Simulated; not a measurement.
# S6Ag2Br2Bi4, PBE: a self-consistent calculation at fixed positions

Program: an electronic-structure code (development build), plane waves with its own PAW datasets. The cell is a known structure type with other elements put in, at an estimated volume. It was generated, and needn't be a real material.

## Input

Lengths are in Å, energies in eV and positions fractional. Keys for the starting density, mixing and convergence are left out.

```yaml
crystal:
  lattice:
    - [7.869048, 0.0, 0.0]
    - [0.0, 4.052585, 0.0]
    - [-2.502215, 0.0, 10.685032]
  atoms:
    - { symbol: S, position: [0.04252, 0.25, 0.14656] }
    - { symbol: S, position: [0.95748, 0.75, 0.85344] }
    - { symbol: Ag, position: [0.05921, 0.25, 0.40581] }
    - { symbol: Ag, position: [0.94079, 0.75, 0.59419] }
    - { symbol: S, position: [0.6827, 0.25, 0.58521] }
    - { symbol: S, position: [0.3173, 0.75, 0.41479] }
    - { symbol: S, position: [0.1993, 0.25, 0.66085] }
    - { symbol: S, position: [0.8007, 0.75, 0.33915] }
    - { symbol: Br, position: [0.59583, 0.25, 0.8966] }
    - { symbol: Br, position: [0.40417, 0.75, 0.1034] }
    - { symbol: Bi, position: [0.53801, 0.25, 0.34548] }
    - { symbol: Bi, position: [0.46199, 0.75, 0.65452] }
    - { symbol: Bi, position: [0.18535, 0.25, 0.9271] }
    - { symbol: Bi, position: [0.81465, 0.75, 0.0729] }
kpoints:
  mp_grid: { grid: [3, 5, 2], shift: [0.5, 0.5, 0.0] }
magnetization:
  spin_polarized: false
scf:
  occupations: { method: fermi_dirac, width: 0.0967 }
  lower_state_search: "off"
hamiltonian:
  pseudopotentials: { kind: paw }
  xc: pbe
basis:
  ecutwfc: 420
```

## Result

- Free energy: -75750.9791 eV per cell, -5410.7842 eV per atom (its zero depends on the PAW datasets)
- Energy extrapolated to zero smearing: -75750.9787 eV per cell
- Valence electrons: 148
- k-points at the start of the run: 12
- Spin: not polarised

Electrons near each atom are the smooth valence density's integral over a sphere (radii in Å: S 1.32, Ag 1.40, Br 1.40, Bi 1.40). The spheres may overlap, only waves up to 11 Å⁻¹ are summed, and the values aren't ionic charges.

| Atom | Electrons |
|---|---|
| S 1 | 5.24 |
| S 2 | 5.24 |
| Ag 3 | 17.87 |
| Ag 4 | 17.87 |
| S 5 | 5.25 |
| S 6 | 5.25 |
| S 7 | 5.21 |
| S 8 | 5.21 |
| Br 9 | 6.09 |
| Br 10 | 6.09 |
| Bi 11 | 12.62 |
| Bi 12 | 12.62 |
| Bi 13 | 12.62 |
| Bi 14 | 12.62 |

Long-wave Fourier components of the smooth valence density, as its integral over the cell times exp(-iG·r), in electrons:

| h k l | d, Å | Re | Im |
|---|---|---|---|
| 0 0 1 | 10.685 | -19.5 | 0.00 |
| 1 0 0 | 7.662 | 16.8 | 0.00 |
| 1 0 -1 | 7.032 | -9.18 | 0.00 |
| 1 0 1 | 5.646 | 1.22 | 0.00 |
| 0 0 2 | 5.343 | 19.0 | 0.00 |
| 1 0 -2 | 4.943 | 3.23 | 0.00 |
| 1 0 2 | 3.977 | 28.9 | 0.00 |
| 2 0 -1 | 3.900 | -22.3 | 0.00 |
| 2 0 0 | 3.831 | 23.9 | 0.00 |
| 0 1 1 | 3.789 | -14.6 | 0.00 |
| 0 1 -1 | 3.789 | 14.6 | 0.00 |
| 1 1 0 | 3.582 | -20.6 | 0.00 |
| 1 -1 0 | 3.582 | 20.6 | 0.00 |
| 0 0 3 | 3.562 | 25.2 | 0.00 |

This state isn't known to be the ground state.
